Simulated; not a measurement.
# Br6TePb2, r2SCAN: a self-consistent calculation at fixed positions

Program: an electronic-structure code (development build), plane waves with its own PAW datasets. The cell is a known structure type with other elements put in, at an estimated volume. It was generated, and needn't be a real material.

## Input

Lengths are in Å, energies in eV and positions fractional. Keys for the starting density, mixing and convergence are left out.

```yaml
crystal:
  lattice:
    - [0.0, 5.235992, 5.235992]
    - [5.235992, 0.0, 5.235992]
    - [5.235992, 5.235992, 0.0]
  atoms:
    - { symbol: Br, position: [0.7514, 0.2486, 0.2486] }
    - { symbol: Br, position: [0.2486, 0.7514, 0.2486] }
    - { symbol: Br, position: [0.2486, 0.7514, 0.7514] }
    - { symbol: Br, position: [0.7514, 0.2486, 0.7514] }
    - { symbol: Br, position: [0.2486, 0.2486, 0.7514] }
    - { symbol: Br, position: [0.7514, 0.7514, 0.2486] }
    - { symbol: Te, position: [0.0, 0.0, 0.0] }
    - { symbol: Pb, position: [0.25, 0.25, 0.25] }
    - { symbol: Pb, position: [0.75, 0.75, 0.75] }
kpoints:
  mp_grid: { grid: [3, 3, 3], shift: [0.0, 0.0, 0.0] }
magnetization:
  spin_polarized: false
scf:
  occupations: { method: fermi_dirac, width: 0.0137 }
  lower_state_search: "off"
hamiltonian:
  pseudopotentials: { kind: paw }
  xc: r2scan
basis:
  ecutwfc: 500
```

## Result

- Free energy: -47595.5514 eV per cell, -5288.3946 eV per atom (its zero depends on the PAW datasets)
- Energy extrapolated to zero smearing: -47595.5494 eV per cell
- Valence electrons: 86
- k-points at the start of the run: 4
- Spin: not polarised

Electrons near each atom are the smooth valence density's integral over a sphere (radii in Å: Br 1.40, Te 1.40, Pb 1.40). The spheres may overlap, only waves up to 11 Å⁻¹ are summed, and the values aren't ionic charges.

| Atom | Electrons |
|---|---|
| Br 1 | 6.09 |
| Br 2 | 6.09 |
| Br 3 | 6.09 |
| Br 4 | 6.09 |
| Br 5 | 6.09 |
| Br 6 | 6.09 |
| Te 7 | 14.03 |
| Pb 8 | 11.72 |
| Pb 9 | 11.72 |

Long-wave Fourier components of the smooth valence density, as its integral over the cell times exp(-iG·r), in electrons:

| h k l | d, Å | Re | Im |
|---|---|---|---|
| 0 0 1 | 6.046 | 13.8 | 0.00 |
| 0 1 0 | 6.046 | 13.8 | 0.00 |
| 1 0 0 | 6.046 | 13.8 | 0.00 |
| 1 1 1 | 6.046 | 13.8 | 0.00 |
| 0 1 1 | 5.236 | 1.58 | 0.00 |
| 1 0 1 | 5.236 | 1.58 | 0.00 |
| 1 1 0 | 5.236 | 1.58 | 0.00 |
| 0 1 -1 | 3.702 | 20.6 | 0.00 |
| 1 0 -1 | 3.702 | 20.6 | 0.00 |
| 1 1 2 | 3.702 | 20.6 | 0.00 |
| 1 2 1 | 3.702 | 20.6 | 0.00 |
| 1 -1 0 | 3.702 | 20.6 | 0.00 |
| 2 1 1 | 3.702 | 20.6 | 0.00 |
| 0 1 2 | 3.157 | 9.57 | 0.00 |

This state isn't known to be the ground state.
